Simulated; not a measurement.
# F6Cs2MnK, a composed functional: a self-consistent calculation at fixed positions

Program: an electronic-structure code (development build), plane waves with its own PAW datasets. The cell is a slab in vacuum. It was generated, and needn't be a real material.

## Input

Lengths are in Å, energies in eV and positions fractional. Keys for the starting density, mixing and convergence are left out.

```yaml
crystal:
  lattice:
    - [6.215917, 0.0, 0.0]
    - [3.232215, -5.506656, 0.0]
    - [0.0, 0.0, 14.824872]
  atoms:
    - { symbol: F, position: [0.901743, 0.498327, 0.285546] }
    - { symbol: F, position: [0.646601, 0.076489, 0.138195] }
    - { symbol: F, position: [0.914525, 0.909908, 0.282305] }
    - { symbol: F, position: [0.048717, 0.657536, 0.138319] }
    - { symbol: F, position: [0.616842, 0.651521, 0.13886] }
    - { symbol: F, position: [0.480002, 0.921761, 0.284124] }
    - { symbol: Cs, position: [0.103892, 0.130329, 0.128162] }
    - { symbol: Cs, position: [0.418753, 0.456234, 0.295867] }
    - { symbol: Mn, position: [0.749596, 0.787354, 0.211602] }
    - { symbol: K, position: [0.459355, 0.459224, 0.047896] }
kpoints:
  mp_grid: { grid: [4, 3, 1], shift: [0.5, 0.5, 0.0] }
magnetization:
  spin_polarized: false
scf:
  occupations: { method: fermi_dirac, width: 0.0632 }
  lower_state_search: "off"
hamiltonian:
  pseudopotentials: { kind: paw }
  xc: { exchange: rpbe, correlation: lyp }
basis:
  ecutwfc: 420
```

## Result

- Free energy: -21675.2450 eV per cell, -2167.5245 eV per atom (its zero depends on the PAW datasets)
- Energy extrapolated to zero smearing: -21675.1182 eV per cell
- Valence electrons: 84
- k-points at the start of the run: 6
- Spin: not polarised

Electrons near each atom are the smooth valence density's integral over a sphere (radii in Å: F 0.96, Cs 1.40, Mn 1.40, K 1.40). The spheres may overlap, only waves up to 11 Å⁻¹ are summed, and the values aren't ionic charges.

| Atom | Electrons |
|---|---|
| F 1 | 6.68 |
| F 2 | 6.72 |
| F 3 | 6.69 |
| F 4 | 6.71 |
| F 5 | 6.76 |
| F 6 | 6.72 |
| Cs 7 | 6.69 |
| Cs 8 | 6.69 |
| Mn 9 | 15.75 |
| K 10 | 7.87 |

Long-wave Fourier components of the smooth valence density, as its integral over the cell times exp(-iG·r), in electrons:

| h k l | d, Å | Re | Im |
|---|---|---|---|
| 0 0 1 | 14.825 | 24.1 | -67.8 |
| 0 0 2 | 7.412 | -34.3 | -25.9 |
| 0 1 0 | 5.507 | -2.39 | 19.1 |
| 1 1 0 | 5.465 | -12.9 | 9.29 |
| 1 0 0 | 5.361 | -5.35 | 18.6 |
| 0 1 1 | 5.162 | 16.0 | 0.66 |
| 0 1 -1 | 5.162 | -22.5 | 4.19 |
| 1 1 1 | 5.128 | 8.14 | 19.4 |
| 1 1 -1 | 5.128 | -5.26 | -12.7 |
| 1 0 1 | 5.041 | 14.1 | 4.40 |
| 1 0 -1 | 5.041 | -22.9 | 2.18 |
| 0 0 3 | 4.942 | -9.03 | 9.42 |
| 0 1 2 | 4.420 | -1.22 | -18.3 |
| 0 1 -2 | 4.420 | -14.0 | -16.8 |

This state isn't known to be the ground state.
